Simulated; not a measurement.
# Rb2Cu4Br6, PBE: a self-consistent calculation at fixed positions

Program: an electronic-structure code (development build), plane waves with its own PAW datasets. The cell is a known structure type with other elements put in, then strained and with its atoms displaced. It was generated, and needn't be a real material.

## Input

Lengths are in Å, energies in eV and positions fractional. Keys for the starting density, mixing and convergence are left out.

```yaml
crystal:
  lattice:
    - [5.007512, 6.188415, 0.095267]
    - [5.005527, -6.186826, -0.056445]
    - [-0.022441, -0.070223, -5.791586]
  atoms:
    - { symbol: Rb, position: [0.691007, 0.344149, 0.732446] }
    - { symbol: Rb, position: [0.32772, 0.672185, 0.221706] }
    - { symbol: Cu, position: [0.842948, 0.822639, 0.984315] }
    - { symbol: Cu, position: [0.140121, 0.093087, 0.486672] }
    - { symbol: Cu, position: [0.128409, 0.132457, 0.029298] }
    - { symbol: Cu, position: [0.853563, 0.846793, 0.46049] }
    - { symbol: Br, position: [0.130158, 0.879319, 0.751533] }
    - { symbol: Br, position: [0.85158, 0.09232, 0.281318] }
    - { symbol: Br, position: [0.612356, 0.841751, 0.723978] }
    - { symbol: Br, position: [0.414864, 0.182077, 0.272891] }
    - { symbol: Br, position: [0.832338, 0.588905, 0.259574] }
    - { symbol: Br, position: [0.194415, 0.406482, 0.725059] }
kpoints:
  mp_grid: { grid: [3, 3, 3], shift: [0.5, 0.0, 0.0] }
magnetization:
  spin_polarized: false
scf:
  occupations: { method: fermi_dirac }
  lower_state_search: "off"
hamiltonian:
  pseudopotentials: { kind: paw }
  xc: pbe
basis:
  ecutwfc: 420
```

## Result

- Free energy: -49742.9726 eV per cell, -4145.2477 eV per atom (its zero depends on the PAW datasets)
- Energy extrapolated to zero smearing: -49742.9724 eV per cell
- Valence electrons: 136
- k-points at the start of the run: 14
- Spin: not polarised

Electrons near each atom are the smooth valence density's integral over a sphere (radii in Å: Rb 1.40, Cu 1.40, Br 1.40). The spheres may overlap, only waves up to 11 Å⁻¹ are summed, and the values aren't ionic charges.

| Atom | Electrons |
|---|---|
| Rb 1 | 7.43 |
| Rb 2 | 7.43 |
| Cu 3 | 18.42 |
| Cu 4 | 18.54 |
| Cu 5 | 18.23 |
| Cu 6 | 18.77 |
| Br 7 | 6.19 |
| Br 8 | 6.24 |
| Br 9 | 6.13 |
| Br 10 | 6.09 |
| Br 11 | 6.15 |
| Br 12 | 6.03 |

Long-wave Fourier components of the smooth valence density, as its integral over the cell times exp(-iG·r), in electrons:

| h k l | d, Å | Re | Im |
|---|---|---|---|
| 1 0 0 | 7.784 | 41.6 | 3.66 |
| 0 1 0 | 7.783 | 42.9 | 8.36 |
| 1 -1 0 | 6.186 | 64.9 | -7.76 |
| 0 0 1 | 5.790 | -3.29 | -7.09 |
| 1 1 0 | 5.006 | -8.63 | -0.81 |
| 1 0 -1 | 4.694 | 1.99 | 3.65 |
| 0 1 1 | 4.666 | -5.34 | -4.20 |
| 0 1 -1 | 4.625 | -5.64 | 6.24 |
| 1 0 1 | 4.599 | -1.80 | -3.87 |
| 1 -1 -1 | 4.280 | 0.04 | 9.94 |
| 1 -1 1 | 4.177 | 0.37 | -2.46 |
| 2 0 0 | 3.892 | -25.4 | -0.44 |
| 0 2 0 | 3.891 | -14.7 | -1.32 |
| 2 -1 0 | 3.814 | 44.7 | -3.28 |

This state isn't known to be the ground state.
